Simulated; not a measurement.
# I3CsGe, r2SCAN: a self-consistent calculation at fixed positions

Program: an electronic-structure code (development build), plane waves with its own PAW datasets. The cell is a slab in vacuum. It was generated, and needn't be a real material.

## Input

Lengths are in Å, energies in eV and positions fractional. Keys for the starting density, mixing and convergence are left out.

```yaml
crystal:
  lattice:
    - [6.129963, 0.0, 0.0]
    - [-0.001839, 6.126138, 0.0]
    - [0.0, 0.0, 19.99207919]
  atoms:
    - { symbol: I, position: [0.4775, 0.99291, 0.42516838] }
    - { symbol: I, position: [0.526239, 0.503912, 0.5527048] }
    - { symbol: I, position: [0.973547, 0.468098, 0.4377437] }
    - { symbol: Cs, position: [0.042082, 0.966528, 0.57483162] }
    - { symbol: Ge, position: [0.581184, 0.529733, 0.44562075] }
kpoints:
  mp_grid: { grid: [3, 3, 1], shift: [0.5, 0.0, 0.0] }
magnetization:
  spin_polarized: false
scf:
  occupations: { method: methfessel_paxton, width: 0.0333 }
  lower_state_search: "off"
hamiltonian:
  pseudopotentials: { kind: paw }
  xc: r2scan
efield:
  axis: 3
  dipole_correction: true
basis:
  ecutwfc: 500
```

## Result

- Free energy: -32574.5068 eV per cell, -6514.9014 eV per atom (its zero depends on the PAW datasets)
- Energy extrapolated to zero smearing: -32574.5068 eV per cell
- Valence electrons: 74
- k-points at the start of the run: 5
- Spin: not polarised

Electrons near each atom are the smooth valence density's integral over a sphere (radii in Å: I 1.40, Cs 1.40, Ge 1.40). The spheres may overlap, only waves up to 11 Å⁻¹ are summed, and the values aren't ionic charges.

| Atom | Electrons |
|---|---|
| I 1 | 15.06 |
| I 2 | 15.38 |
| I 3 | 15.18 |
| Cs 4 | 6.66 |
| Ge 5 | 13.24 |

Long-wave Fourier components of the smooth valence density, as its integral over the cell times exp(-iG·r), in electrons:

| h k l | d, Å | Re | Im |
|---|---|---|---|
| 0 0 1 | 19.992 | -67.2 | -9.43 |
| 0 0 2 | 9.996 | 48.8 | 16.7 |
| 0 0 3 | 6.664 | -24.3 | -20.2 |
| 1 0 0 | 6.130 | -19.4 | 7.15 |
| 0 1 0 | 6.126 | -20.3 | 1.77 |
| 1 0 1 | 5.861 | 19.9 | -4.09 |
| 1 0 -1 | 5.861 | 16.0 | -9.58 |
| 0 1 1 | 5.857 | 19.1 | -0.72 |
| 0 1 -1 | 5.857 | 20.6 | -2.45 |
| 1 0 2 | 5.226 | -17.6 | 1.72 |
| 1 0 -2 | 5.226 | -10.6 | 10.1 |
| 0 1 2 | 5.223 | -16.9 | -0.60 |
| 0 1 -2 | 5.223 | -19.5 | 2.81 |
| 0 0 4 | 4.998 | -0.12 | 19.7 |

This state isn't known to be the ground state.
